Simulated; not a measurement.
# Tl4Pd2NdLu, r2SCAN: a self-consistent calculation at fixed positions

Program: an electronic-structure code (development build), plane waves with its own PAW datasets. The cell is a crystal's, with a point defect. It was generated, and needn't be a real material.

## Input

Lengths are in Å, energies in eV and positions fractional. Keys for the starting density, mixing and convergence are left out.

```yaml
crystal:
  lattice:
    - [4.429212, 0.008261, -0.01117]
    - [0.008261, 4.385583, -0.001164]
    - [-0.024412, -0.002544, 9.458588]
  atoms:
    - { symbol: Tl, position: [0.748151, 0.244948, 0.500248] }
    - { symbol: Tl, position: [0.253095, 0.753678, 0.501022] }
    - { symbol: Pd, position: [0.741868, 0.241796, 0.001848] }
    - { symbol: Pd, position: [0.253409, 0.748869, 0.999755] }
    - { symbol: Nd, position: [0.24589, 0.239456, 0.254988] }
    - { symbol: Lu, position: [0.749638, 0.750012, 0.749082] }
    - { symbol: Tl, position: [0.255669, 0.257759, 0.653992] }
    - { symbol: Tl, position: [0.747283, 0.757783, 0.349922] }
kpoints:
  mp_grid: { grid: [4, 4, 2], shift: [0.0, 0.0, 0.5] }
magnetization:
  spin_polarized: false
scf:
  occupations: { method: fermi_dirac, width: 0.0139 }
  lower_state_search: standard
hamiltonian:
  pseudopotentials: { kind: paw }
  xc: r2scan
basis:
  ecutwfc: 500
```

## Result

- Free energy: -81887.2917 eV per cell, -10235.9115 eV per atom (its zero depends on the PAW datasets)
- Energy extrapolated to zero smearing: -81887.2832 eV per cell
- Valence electrons: 127
- k-points at the start of the run: 16
- Spin: not polarised

Electrons near each atom are the smooth valence density's integral over a sphere (radii in Å: Tl 1.40, Pd 1.40, Nd 1.40, Lu 1.40). The spheres may overlap, only waves up to 11 Å⁻¹ are summed, and the values aren't ionic charges.

| Atom | Electrons |
|---|---|
| Tl 1 | 11.89 |
| Tl 2 | 11.89 |
| Pd 3 | 17.05 |
| Pd 4 | 17.05 |
| Nd 5 | 11.57 |
| Lu 6 | 22.73 |
| Tl 7 | 11.75 |
| Tl 8 | 11.81 |

Long-wave Fourier components of the smooth valence density, as its integral over the cell times exp(-iG·r), in electrons:

| h k l | d, Å | Re | Im |
|---|---|---|---|
| 0 0 1 | 9.459 | -4.13 | 11.1 |
| 0 0 2 | 4.729 | 12.4 | 0.15 |
| 1 0 0 | 4.429 | -1.66 | 10.9 |
| 0 1 0 | 4.386 | 1.80 | 11.0 |
| 1 0 -1 | 4.019 | 13.1 | 0.39 |
| 1 0 1 | 4.003 | -14.1 | -0.42 |
| 0 1 -1 | 3.979 | 14.1 | 1.32 |
| 0 1 1 | 3.978 | -13.9 | -1.28 |
| 1 0 -2 | 3.241 | 11.9 | -10.5 |
| 1 0 2 | 3.225 | -14.1 | -10.2 |
| 0 1 -2 | 3.216 | 14.0 | -11.0 |
| 0 1 2 | 3.215 | -13.0 | -9.62 |
| 0 0 3 | 3.153 | 24.9 | -11.4 |
| 1 1 0 | 3.122 | -0.32 | 1.22 |

This state isn't known to be the ground state.
